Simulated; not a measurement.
# Ca8N4H4, r2SCAN: a self-consistent calculation at fixed positions

Program: an electronic-structure code (development build), plane waves with its own PAW datasets. The cell is strained, with displaced atoms. It was generated, and needn't be a real material.

## Input

Lengths are in Å, energies in eV and positions fractional. Keys for the starting density, mixing and convergence are left out.

```yaml
crystal:
  lattice:
    - [0.063246, 5.005463, 4.943893]
    - [4.854691, -0.009253, 5.016392]
    - [5.12883, 5.352101, -0.283392]
  atoms:
    - { symbol: Ca, position: [0.226344, 0.252726, 0.25154] }
    - { symbol: Ca, position: [0.215915, 0.769316, 0.764079] }
    - { symbol: Ca, position: [0.227574, 0.238702, 0.777596] }
    - { symbol: Ca, position: [0.765734, 0.220135, 0.768503] }
    - { symbol: Ca, position: [0.782005, 0.241767, 0.241659] }
    - { symbol: Ca, position: [0.759514, 0.75982, 0.775602] }
    - { symbol: Ca, position: [0.22446, 0.776917, 0.24523] }
    - { symbol: Ca, position: [0.759416, 0.741877, 0.21635] }
    - { symbol: "N", position: [0.998179, 0.99452, 0.015175] }
    - { symbol: "N", position: [0.487932, 0.018589, 0.994197] }
    - { symbol: "N", position: [0.016577, 0.998296, 0.503038] }
    - { symbol: "N", position: [0.008733, 0.481363, 0.994156] }
    - { symbol: H, position: [0.501291, 0.492974, 0.515088] }
    - { symbol: H, position: [0.995963, 0.491503, 0.492477] }
    - { symbol: H, position: [0.490566, 0.495148, 0.009446] }
    - { symbol: H, position: [0.522664, 0.011829, 0.493089] }
kpoints:
  mp_grid: { grid: [3, 3, 3], shift: [0.5, 0.5, 0.0] }
magnetization:
  spin_polarized: false
scf:
  occupations: { method: fermi_dirac }
  lower_state_search: "off"
hamiltonian:
  pseudopotentials: { kind: paw }
  xc: r2scan
basis:
  ecutwfc: 500
```

## Result

- Free energy: -16190.2323 eV per cell, -1011.8895 eV per atom (its zero depends on the PAW datasets)
- Energy extrapolated to zero smearing: -16190.2319 eV per cell
- Valence electrons: 104
- k-points at the start of the run: 14
- Spin: not polarised

Electrons near each atom are the smooth valence density's integral over a sphere (radii in Å: Ca 1.40, N 1.02, H 0.66). The spheres may overlap, only waves up to 11 Å⁻¹ are summed, and the values aren't ionic charges.

| Atom | Electrons |
|---|---|
| Ca 1 | 8.57 |
| Ca 2 | 8.57 |
| Ca 3 | 8.63 |
| Ca 4 | 8.56 |
| Ca 5 | 8.58 |
| Ca 6 | 8.57 |
| Ca 7 | 8.56 |
| Ca 8 | 8.55 |
| N 9 | 4.80 |
| N 10 | 4.74 |
| N 11 | 4.76 |
| N 12 | 4.80 |
| H 13 | 0.62 |
| H 14 | 0.64 |
| H 15 | 0.63 |
| H 16 | 0.62 |

Long-wave Fourier components of the smooth valence density, as its integral over the cell times exp(-iG·r), in electrons:

| h k l | d, Å | Re | Im |
|---|---|---|---|
| 0 0 1 | 6.218 | 14.9 | -0.19 |
| 0 1 0 | 5.783 | 12.8 | -1.17 |
| 1 1 1 | 5.781 | -13.0 | 0.02 |
| 1 0 0 | 5.687 | 16.6 | -0.75 |
| 1 0 1 | 5.166 | 0.40 | 0.87 |
| 1 1 0 | 5.110 | 0.15 | -1.50 |
| 0 1 1 | 4.949 | 0.03 | 2.16 |
| 0 1 -1 | 3.761 | 0.50 | -1.22 |
| 1 1 2 | 3.695 | -1.08 | -0.99 |
| 1 0 -1 | 3.625 | 0.77 | 2.15 |
| 2 1 1 | 3.517 | -0.48 | -2.22 |
| 1 2 1 | 3.489 | -0.18 | -1.40 |
| 1 -1 0 | 3.464 | 0.99 | -0.55 |
| 1 0 2 | 3.232 | 2.25 | -0.49 |

This state isn't known to be the ground state.
